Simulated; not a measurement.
# SrCd2V2, r2SCAN: a self-consistent calculation at fixed positions

Program: an electronic-structure code (development build), plane waves with its own PAW datasets. The cell is a known structure type with other elements put in, at an estimated volume. It was generated, and needn't be a real material.

## Input

Lengths are in Å, energies in eV and positions fractional. Keys for the starting density, mixing and convergence are left out.

```yaml
crystal:
  lattice:
    - [2.171159, 3.760554, 0.0]
    - [-2.171159, 3.760554, 0.0]
    - [0.0, 0.0, 7.212913]
  atoms:
    - { symbol: Sr, position: [0.0, 0.0, 0.0] }
    - { symbol: Cd, position: [0.3333, 0.3334, 0.6308] }
    - { symbol: Cd, position: [0.6667, 0.6666, 0.3692] }
    - { symbol: V, position: [0.3333, 0.3334, 0.2508] }
    - { symbol: V, position: [0.6667, 0.6666, 0.7492] }
kpoints:
  mp_grid: { grid: [5, 5, 3], shift: [0.0, 0.0, 0.5] }
magnetization:
  spin_polarized: false
scf:
  occupations: { method: fermi_dirac, width: 0.0213 }
  lower_state_search: "off"
hamiltonian:
  pseudopotentials: { kind: paw }
  xc: r2scan
basis:
  ecutwfc: 500
```

## Result

- Free energy: -25918.4582 eV per cell, -5183.6916 eV per atom (its zero depends on the PAW datasets)
- Energy extrapolated to zero smearing: -25918.4499 eV per cell
- Valence electrons: 76
- k-points at the start of the run: 24
- Spin: not polarised

Electrons near each atom are the smooth valence density's integral over a sphere (radii in Å: Sr 1.40, Cd 1.40, V 1.40). The spheres may overlap, only waves up to 11 Å⁻¹ are summed, and the values aren't ionic charges.

| Atom | Electrons |
|---|---|
| Sr 1 | 8.17 |
| Cd 2 | 18.98 |
| Cd 3 | 18.98 |
| V 4 | 11.94 |
| V 5 | 11.94 |

Long-wave Fourier components of the smooth valence density, as its integral over the cell times exp(-iG·r), in electrons:

| h k l | d, Å | Re | Im |
|---|---|---|---|
| 0 0 1 | 7.213 | -16.9 | 0.00 |
| 0 1 0 | 3.761 | -19.0 | 0.00 |
| 1 1 0 | 3.761 | -19.0 | 0.00 |
| 1 0 0 | 3.761 | -19.0 | 0.00 |
| 0 0 2 | 3.607 | -15.3 | 0.00 |
| 0 1 1 | 3.335 | 17.9 | 0.00 |
| 0 1 -1 | 3.335 | 12.1 | 0.00 |
| 1 1 1 | 3.335 | 12.1 | 0.00 |
| 1 1 -1 | 3.335 | 17.9 | 0.00 |
| 1 0 1 | 3.335 | 17.9 | 0.00 |
| 1 0 -1 | 3.335 | 12.1 | 0.00 |
| 0 1 2 | 2.603 | -8.42 | 0.00 |
| 0 1 -2 | 2.603 | 32.7 | 0.00 |
| 1 1 2 | 2.603 | 32.7 | 0.00 |

This state isn't known to be the ground state.
